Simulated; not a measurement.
# Rh3Na, a composed functional: a self-consistent calculation at fixed positions

Program: an electronic-structure code (development build), plane waves with its own PAW datasets. The cell is a known structure type with other elements put in, at an estimated volume. It was generated, and needn't be a real material.

## Input

Lengths are in Å, energies in eV and positions fractional. Keys for the starting density, mixing and convergence are left out.

```yaml
crystal:
  lattice:
    - [3.976129, 0.0, 0.0]
    - [0.0, 3.976129, 0.0]
    - [0.0, 0.0, 3.976129]
  atoms:
    - { symbol: Rh, position: [0.0, 0.5, 0.5] }
    - { symbol: Rh, position: [0.5, 0.0, 0.5] }
    - { symbol: Rh, position: [0.5, 0.5, 0.0] }
    - { symbol: Na, position: [0.0, 0.0, 0.0] }
kpoints:
  mp_grid: { grid: [5, 5, 5], shift: [0.0, 0.0, 0.0] }
magnetization:
  spin_polarized: false
scf:
  occupations: { method: fermi_dirac }
  lower_state_search: "off"
hamiltonian:
  pseudopotentials: { kind: paw }
  xc: { exchange: pbe, correlation: lda }
basis:
  ecutwfc: 420
```

## Result

- Free energy: -20856.7455 eV per cell, -5214.1864 eV per atom (its zero depends on the PAW datasets)
- Energy extrapolated to zero smearing: -20856.6552 eV per cell
- Valence electrons: 60
- k-points at the start of the run: 10
- Spin: not polarised

Electrons near each atom are the smooth valence density's integral over a sphere (radii in Å: Rh 1.40, Na 1.40). The spheres may overlap, only waves up to 11 Å⁻¹ are summed, and the values aren't ionic charges.

| Atom | Electrons |
|---|---|
| Rh 1 | 16.14 |
| Rh 2 | 16.14 |
| Rh 3 | 16.14 |
| Na 4 | 8.73 |

Long-wave Fourier components of the smooth valence density, as its integral over the cell times exp(-iG·r), in electrons:

| h k l | d, Å | Re | Im |
|---|---|---|---|
| 0 0 1 | 3.976 | -5.49 | 0.00 |
| 0 1 0 | 3.976 | -5.49 | 0.00 |
| 1 0 0 | 3.976 | -5.49 | 0.00 |
| 0 1 1 | 2.812 | -3.66 | 0.00 |
| 0 1 -1 | 2.812 | -3.66 | 0.00 |
| 1 0 1 | 2.812 | -3.66 | 0.00 |
| 1 0 -1 | 2.812 | -3.66 | 0.00 |
| 1 1 0 | 2.812 | -3.66 | 0.00 |
| 1 -1 0 | 2.812 | -3.66 | 0.00 |
| 1 1 1 | 2.296 | 30.2 | 0.00 |
| 1 1 -1 | 2.296 | 30.2 | 0.00 |
| 1 -1 1 | 2.296 | 30.2 | 0.00 |
| 1 -1 -1 | 2.296 | 30.2 | 0.00 |
| 0 0 2 | 1.988 | 25.2 | 0.00 |

This state isn't known to be the ground state.
